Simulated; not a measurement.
# Nb3Zr3Br3, r2SCAN: a self-consistent calculation at fixed positions

Program: an electronic-structure code (development build), plane waves with its own PAW datasets. The cell is a known structure type with other elements put in, then strained and with its atoms displaced. It was generated, and needn't be a real material.

## Input

Lengths are in Å, energies in eV and positions fractional. Keys for the starting density, mixing and convergence are left out.

```yaml
crystal:
  lattice:
    - [7.348055, -0.061624, 0.028536]
    - [-3.727396, 6.352955, 0.007732]
    - [0.015843, 0.014104, 4.060781]
  atoms:
    - { symbol: Nb, position: [0.587405, 0.023859, 0.548761] }
    - { symbol: Nb, position: [0.474994, 0.45654, 0.417986] }
    - { symbol: Nb, position: [0.987417, 0.633011, 0.505461] }
    - { symbol: Zr, position: [0.254771, 0.98924, 0.994733] }
    - { symbol: Zr, position: [0.725469, 0.745877, 0.932035] }
    - { symbol: Zr, position: [0.957764, 0.248812, 0.003763] }
    - { symbol: Br, position: [0.320357, 0.691914, 0.010117] }
    - { symbol: Br, position: [0.715249, 0.347851, 0.026655] }
    - { symbol: Br, position: [0.932868, 0.986547, 0.499201] }
kpoints:
  mp_grid: { grid: [3, 3, 5], shift: [0.5, 0.0, 0.0] }
magnetization:
  spin_polarized: false
scf:
  occupations: { method: gaussian, width: 0.1654 }
  lower_state_search: "off"
hamiltonian:
  pseudopotentials: { kind: paw }
  xc: r2scan
total_charge: -2
basis:
  ecutwfc: 500
```

## Result

- Free energy: -34619.9001 eV per cell, -3846.6556 eV per atom (its zero depends on the PAW datasets)
- Energy extrapolated to zero smearing: -34619.8396 eV per cell
- Valence electrons: 98
- k-points at the start of the run: 23
- Spin: not polarised

Electrons near each atom are the smooth valence density's integral over a sphere (radii in Å: Nb 1.40, Zr 1.40, Br 1.40). The spheres may overlap, only waves up to 11 Å⁻¹ are summed, and the values aren't ionic charges.

| Atom | Electrons |
|---|---|
| Nb 1 | 11.42 |
| Nb 2 | 11.33 |
| Nb 3 | 11.38 |
| Zr 4 | 10.26 |
| Zr 5 | 10.53 |
| Zr 6 | 10.50 |
| Br 7 | 6.43 |
| Br 8 | 6.67 |
| Br 9 | 6.62 |

Long-wave Fourier components of the smooth valence density, as its integral over the cell times exp(-iG·r), in electrons:

| h k l | d, Å | Re | Im |
|---|---|---|---|
| 1 -1 0 | 6.399 | -1.90 | -3.04 |
| 0 1 0 | 6.321 | 3.05 | 5.43 |
| 1 0 0 | 6.306 | 0.01 | 10.2 |
| 0 0 1 | 4.061 | 2.05 | 1.11 |
| 1 -2 0 | 3.683 | -14.3 | -1.22 |
| 2 -1 0 | 3.674 | -11.6 | 2.34 |
| 1 1 0 | 3.629 | 0.54 | -1.17 |
| 1 -1 1 | 3.434 | -0.64 | 0.85 |
| 1 0 1 | 3.430 | 1.29 | -1.87 |
| 0 1 1 | 3.428 | 0.34 | 3.64 |
| 1 -1 -1 | 3.424 | 2.14 | 6.41 |
| 0 1 -1 | 3.406 | 8.71 | -9.15 |
| 1 0 -1 | 3.398 | 9.39 | -5.07 |
| 2 -2 0 | 3.200 | 6.66 | 1.69 |

This state isn't known to be the ground state.
